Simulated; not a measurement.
# Ge4Te4Zr4, a composed functional: a self-consistent calculation at fixed positions

Program: an electronic-structure code (development build), plane waves with its own PAW datasets. The cell is strained, with displaced atoms. It was generated, and needn't be a real material.

## Input

Lengths are in Å, energies in eV and positions fractional. Keys for the starting density, mixing and convergence are left out.

```yaml
crystal:
  lattice:
    - [7.371863, 0.032141, 0.200934]
    - [0.016071, 3.868, 0.009817]
    - [0.223466, 0.021834, 8.900315]
  atoms:
    - { symbol: Ge, position: [0.006901, 0.990112, 0.005697] }
    - { symbol: Ge, position: [0.501675, 0.995869, 0.992527] }
    - { symbol: Ge, position: [0.253198, 0.510527, 0.997724] }
    - { symbol: Ge, position: [0.757968, 0.493749, 0.999538] }
    - { symbol: Te, position: [0.008097, 0.494405, 0.62657] }
    - { symbol: Te, position: [0.503078, 0.496325, 0.627703] }
    - { symbol: Te, position: [0.252505, 0.9951, 0.366599] }
    - { symbol: Te, position: [0.756915, 0.004134, 0.372002] }
    - { symbol: Zr, position: [0.993591, 0.500373, 0.252185] }
    - { symbol: Zr, position: [0.49742, 0.489137, 0.244815] }
    - { symbol: Zr, position: [0.246408, 0.01679, 0.753524] }
    - { symbol: Zr, position: [0.744085, 0.009043, 0.743131] }
kpoints:
  mp_grid: { grid: [3, 5, 2], shift: [0.5, 0.5, 0.5] }
magnetization:
  spin_polarized: false
scf:
  occupations: { method: cold, width: 0.1871 }
  lower_state_search: "off"
hamiltonian:
  pseudopotentials: { kind: paw }
  xc: { exchange: b88, correlation: none }
basis:
  ecutwfc: 420
```

## Result

- Free energy: -61322.7478 eV per cell, -5110.2290 eV per atom (its zero depends on the PAW datasets)
- Energy extrapolated to zero smearing: -61322.7504 eV per cell
- Valence electrons: 168
- k-points at the start of the run: 15
- Spin: not polarised

Electrons near each atom are the smooth valence density's integral over a sphere (radii in Å: Ge 1.40, Te 1.40, Zr 1.40). The spheres may overlap, only waves up to 11 Å⁻¹ are summed, and the values aren't ionic charges.

| Atom | Electrons |
|---|---|
| Ge 1 | 13.15 |
| Ge 2 | 13.14 |
| Ge 3 | 13.16 |
| Ge 4 | 13.10 |
| Te 5 | 14.37 |
| Te 6 | 14.39 |
| Te 7 | 14.39 |
| Te 8 | 14.39 |
| Zr 9 | 10.12 |
| Zr 10 | 10.07 |
| Zr 11 | 10.10 |
| Zr 12 | 10.10 |

Long-wave Fourier components of the smooth valence density, as its integral over the cell times exp(-iG·r), in electrons:

| h k l | d, Å | Re | Im |
|---|---|---|---|
| 0 0 1 | 8.891 | 12.1 | -0.09 |
| 1 0 0 | 7.364 | 0.60 | -0.66 |
| 1 0 1 | 5.823 | -0.05 | -2.60 |
| 1 0 -1 | 5.531 | -0.71 | 0.43 |
| 0 0 2 | 4.445 | 10.3 | -0.08 |
| 1 0 2 | 3.897 | 1.38 | -0.50 |
| 0 1 0 | 3.868 | -0.03 | -1.11 |
| 1 0 -2 | 3.721 | -0.20 | 0.99 |
| 2 0 0 | 3.682 | 0.01 | 0.07 |
| 0 1 1 | 3.553 | 1.25 | -1.49 |
| 0 1 -1 | 3.541 | -1.13 | 4.72 |
| 2 0 1 | 3.467 | 3.53 | 3.54 |
| 1 1 0 | 3.436 | 1.20 | 0.52 |
| 1 -1 0 | 3.413 | -1.52 | -0.85 |

This state isn't known to be the ground state.
